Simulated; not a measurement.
# TlBiS2, LC-ωPBE: a self-consistent calculation at fixed positions

Program: an electronic-structure code (development build), plane waves with its own PAW datasets. The cell matches entry 2209681 of the Crystallography Open Database, at 0.972 times its volume per atom.

## Input

Lengths are in Å, energies in eV and positions fractional. Keys for the starting density, mixing and convergence are left out.

```yaml
crystal:
  lattice:
    - [2.032924, 3.521122, 0.0]
    - [-2.032924, 3.521122, 0.0]
    - [0.0, -2.347415, 7.222717]
  atoms:
    - { symbol: Tl, position: [0.5, 0.5, 0.5] }
    - { symbol: Bi, position: [0.0, 0.0, 0.0] }
    - { symbol: S, position: [0.2624, 0.2624, 0.7872] }
    - { symbol: S, position: [0.7376, 0.7376, 0.2128] }
kpoints:
  mp_grid: { grid: [3, 3, 2], shift: [0, 0, 0] }
magnetization:
  spin_polarized: false
scf:
  occupations: { method: fermi_dirac }
hamiltonian:
  pseudopotentials: { kind: paw }
  xc: lc_wpbe
basis:
  ecutwfc: 420
```

## Result

The hybrid ran on the mesh above. Its free energy and density were then corrected to a 5×5×3 mesh, by adding the change that a PBE run showed between the two meshes.

- Free energy: -25626.8178 eV per cell, -6406.7044 eV per atom (its zero depends on the PAW datasets)
- Valence electrons: 40
- k-points at the start of the run: 8
- Spin: not polarised

Electrons near each atom are the smooth valence density's integral over a sphere (radii in Å: Tl 1.40, Bi 1.40, S 1.32). The spheres may overlap, only waves up to 11 Å⁻¹ are summed, and the values aren't ionic charges.

| Atom | Electrons |
|---|---|
| Tl 1 | 11.16 |
| Bi 2 | 12.54 |
| S 3 | 5.34 |
| S 4 | 5.34 |

Long-wave Fourier components of the smooth valence density, as its integral over the cell times exp(-iG·r), in electrons:

| h k l | d, Å | Re | Im |
|---|---|---|---|
| 0 0 1 | 7.223 | 4.07 | 0.00 |
| 0 0 2 | 3.611 | 11.2 | 0.00 |
| 1 0 0 | 3.475 | 0.44 | 0.00 |
| 0 1 0 | 3.475 | 0.44 | 0.00 |
| 1 1 -1 | 3.475 | 0.44 | 0.00 |
| 1 0 -1 | 3.349 | 10.1 | 0.00 |
| 0 1 -1 | 3.349 | 10.1 | 0.00 |
| 1 1 0 | 3.349 | 10.1 | 0.00 |
| 1 0 1 | 2.952 | 19.5 | 0.00 |
| 0 1 1 | 2.952 | 19.5 | 0.00 |
| 1 1 -2 | 2.952 | 19.5 | 0.00 |
| 1 0 -2 | 2.733 | -0.89 | 0.00 |
| 0 1 -2 | 2.733 | -0.89 | 0.00 |
| 1 1 1 | 2.733 | -0.89 | 0.00 |

This state isn't known to be the ground state.
